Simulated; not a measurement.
# Ge2Sn2Ca2O10, PBE: a self-consistent calculation at fixed positions

Program: an electronic-structure code (development build), plane waves with its own PAW datasets. The cell is a slab in vacuum. It was generated, and needn't be a real material.

## Input

Lengths are in Å, energies in eV and positions fractional. Keys for the starting density, mixing and convergence are left out.

```yaml
crystal:
  lattice:
    - [6.598319, 0.0, 0.0]
    - [2.804388, -6.499543, 0.0]
    - [0.0, 0.0, 20.6565411]
  atoms:
    - { symbol: Ge, position: [0.882857, 0.238316, 0.41149193] }
    - { symbol: Ge, position: [0.365251, 0.751039, 0.4700753] }
    - { symbol: Sn, position: [0.91588, 0.52057, 0.55707061] }
    - { symbol: Sn, position: [0.833587, 0.006163, 0.54024885] }
    - { symbol: Ca, position: [0.895656, 0.718323, 0.41153715] }
    - { symbol: Ca, position: [0.360261, 0.252091, 0.48121668] }
    - { symbol: O, position: [0.863064, 0.247023, 0.58850807] }
    - { symbol: O, position: [0.871149, 0.7656, 0.50820015] }
    - { symbol: O, position: [0.538984, 0.09481, 0.5754883] }
    - { symbol: O, position: [0.193305, 0.461273, 0.57995122] }
    - { symbol: O, position: [0.145467, 0.927719, 0.52898411] }
    - { symbol: O, position: [0.571841, 0.604809, 0.52508108] }
    - { symbol: O, position: [0.240384, 0.636486, 0.42073371] }
    - { symbol: O, position: [0.503543, 0.861247, 0.42894001] }
    - { symbol: O, position: [0.959099, 0.360064, 0.45476463] }
    - { symbol: O, position: [0.762562, 0.166549, 0.45879883] }
kpoints:
  mp_grid: { grid: [3, 3, 1], shift: [0.5, 0.0, 0.0] }
magnetization:
  spin_polarized: false
scf:
  occupations: { method: cold, width: 0.2954 }
  lower_state_search: "off"
hamiltonian:
  pseudopotentials: { kind: paw }
  xc: pbe
efield:
  axis: 3
  dipole_correction: true
  amplitude: -0.062
basis:
  ecutwfc: 420
```

## Result

- Free energy: -29934.9288 eV per cell, -1870.9331 eV per atom (its zero depends on the PAW datasets)
- Energy extrapolated to zero smearing: -29934.9674 eV per cell
- Valence electrons: 136
- k-points at the start of the run: 5
- Spin: not polarised

Electrons near each atom are the smooth valence density's integral over a sphere (radii in Å: Ge 1.40, Sn 1.40, Ca 1.40, O 0.95). The spheres may overlap, only waves up to 11 Å⁻¹ are summed, and the values aren't ionic charges.

| Atom | Electrons |
|---|---|
| Ge 1 | 16.39 |
| Ge 2 | 15.12 |
| Sn 3 | 12.90 |
| Sn 4 | 13.57 |
| Ca 5 | 8.76 |
| Ca 6 | 8.40 |
| O 7 | 5.49 |
| O 8 | 6.01 |
| O 9 | 5.53 |
| O 10 | 5.64 |
| O 11 | 5.68 |
| O 12 | 5.64 |
| O 13 | 5.77 |
| O 14 | 5.78 |
| O 15 | 6.06 |
| O 16 | 6.14 |

Long-wave Fourier components of the smooth valence density, as its integral over the cell times exp(-iG·r), in electrons:

| h k l | d, Å | Re | Im |
|---|---|---|---|
| 0 0 1 | 20.657 | -125 | -5.32 |
| 0 0 2 | 10.328 | 96.0 | 8.35 |
| 0 0 3 | 6.886 | -57.2 | -7.95 |
| 0 1 0 | 6.500 | -0.97 | 1.57 |
| 0 1 1 | 6.200 | 4.32 | -3.26 |
| 0 1 -1 | 6.200 | -3.80 | -2.26 |
| 1 0 0 | 6.058 | 20.9 | 17.4 |
| 1 0 1 | 5.814 | -18.8 | -15.3 |
| 1 0 -1 | 5.814 | -17.0 | -15.0 |
| 1 1 0 | 5.699 | 5.77 | -1.92 |
| 0 1 2 | 5.501 | -4.94 | 6.53 |
| 0 1 -2 | 5.501 | 8.22 | 5.06 |
| 1 1 1 | 5.493 | -11.0 | -3.76 |
| 1 1 -1 | 5.493 | 0.07 | 7.10 |

This state isn't known to be the ground state.
